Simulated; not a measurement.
# Rb2Cu2Se8Gd4, r2SCAN +U: a self-consistent calculation at fixed positions

Program: an electronic-structure code (development build), plane waves with its own PAW datasets. The cell is strained, with displaced atoms. It was generated, and needn't be a real material.

## Input

Lengths are in Å, energies in eV and positions fractional. Keys for the starting density, mixing and convergence are left out.

```yaml
crystal:
  lattice:
    - [4.064596, -0.138959, 0.032309]
    - [2.270097, -7.051563, 0.128112]
    - [-0.111993, 0.22678, -14.344434]
  atoms:
    - { symbol: Rb, position: [0.105928, 0.782497, 0.75007] }
    - { symbol: Rb, position: [0.885652, 0.211044, 0.257127] }
    - { symbol: Cu, position: [0.831275, 0.331484, 0.748281] }
    - { symbol: Cu, position: [0.16241, 0.669906, 0.251291] }
    - { symbol: Se, position: [0.988515, 0.989715, 0.001469] }
    - { symbol: Se, position: [0.000566, 0.002539, 0.498362] }
    - { symbol: Gd, position: [0.366167, 0.271539, 0.935521] }
    - { symbol: Gd, position: [0.637108, 0.737129, 0.434091] }
    - { symbol: Gd, position: [0.643665, 0.734256, 0.063128] }
    - { symbol: Gd, position: [0.368797, 0.267566, 0.559963] }
    - { symbol: Se, position: [0.427793, 0.140218, 0.749116] }
    - { symbol: Se, position: [0.565258, 0.854425, 0.247604] }
    - { symbol: Se, position: [0.23825, 0.478766, 0.390828] }
    - { symbol: Se, position: [0.751414, 0.525695, 0.885839] }
    - { symbol: Se, position: [0.730191, 0.537994, 0.608173] }
    - { symbol: Se, position: [0.266765, 0.464997, 0.10783] }
kpoints:
  mp_grid: { grid: [5, 3, 2], shift: [0.0, 0.0, 0.5] }
magnetization:
  spin_polarized: false
scf:
  occupations: { method: fermi_dirac, width: 0.0314 }
hamiltonian:
  pseudopotentials: { kind: paw }
  xc: r2scan
  hubbard:
    projectors: all-electron-ortho-atomic
    sites:
      - { species: Cu, l: d, u_eff: 1.61 }
      - { species: Gd, l: f, u_eff: 4.54 }
basis:
  ecutwfc: 500
```

## Result

- Free energy: -101017.0446 eV per cell, -6313.5653 eV per atom (its zero depends on the PAW datasets)
- Energy extrapolated to zero smearing: -101017.0248 eV per cell
- Valence electrons: 256
- k-points at the start of the run: 15
- Spin: not polarised

Electrons near each atom are the smooth valence density's integral over a sphere (radii in Å: Rb 1.40, Cu 1.40, Se 1.40, Gd 1.40). The spheres may overlap, only waves up to 11 Å⁻¹ are summed, and the values aren't ionic charges.

| Atom | Electrons |
|---|---|
| Rb 1 | 7.50 |
| Rb 2 | 7.50 |
| Cu 3 | 18.65 |
| Cu 4 | 18.65 |
| Se 5 | 15.13 |
| Se 6 | 15.19 |
| Gd 7 | 15.89 |
| Gd 8 | 15.92 |
| Gd 9 | 15.88 |
| Gd 10 | 15.86 |
| Se 11 | 15.20 |
| Se 12 | 15.25 |
| Se 13 | 15.24 |
| Se 14 | 15.23 |
| Se 15 | 15.16 |
| Se 16 | 15.20 |

Eigenvalues of the Hubbard occupation matrices (for one spin):

- Cu 3 3d: 0.95 0.96 0.98 0.98 0.99
- Cu 4 3d: 0.96 0.96 0.98 0.98 0.99
- Gd 7 4f: 0.00 0.00 0.01 0.79 0.98 0.99 1.00
- Gd 8 4f: 0.00 0.00 0.01 0.79 0.98 0.99 1.00
- Gd 9 4f: 0.00 0.00 0.01 0.79 0.98 0.99 1.00
- Gd 10 4f: 0.00 0.00 0.01 0.80 0.98 0.99 1.00

Long-wave Fourier components of the smooth valence density, as the integral over the cell of the density times exp(-iG·r), in electrons:

| h k l | d, Å | Re | Im |
|---|---|---|---|
| 0 0 1 | 14.338 | -0.95 | -0.35 |
| 0 0 2 | 7.169 | 4.85 | 1.26 |
| 0 1 0 | 6.967 | -30.9 | 1.99 |
| 0 1 -1 | 6.345 | -56.7 | 1.14 |
| 0 1 1 | 6.191 | 56.1 | -0.80 |
| 0 1 -2 | 5.076 | 9.34 | 0.63 |
| 0 1 2 | 4.921 | 9.82 | -1.23 |
| 0 0 3 | 4.779 | -0.03 | -2.03 |
| 0 1 -3 | 3.999 | -1.47 | 2.68 |
| 1 1 0 | 3.968 | -14.6 | 2.65 |
| 0 1 3 | 3.885 | 1.58 | 1.11 |
| 1 1 -1 | 3.847 | -27.3 | 2.21 |
| 1 0 0 | 3.826 | -7.66 | 1.73 |
| 1 1 1 | 3.803 | 26.7 | 3.19 |

This state isn't known to be the ground state. Spin polarisation was switched off, and a magnetic state may lie much lower.
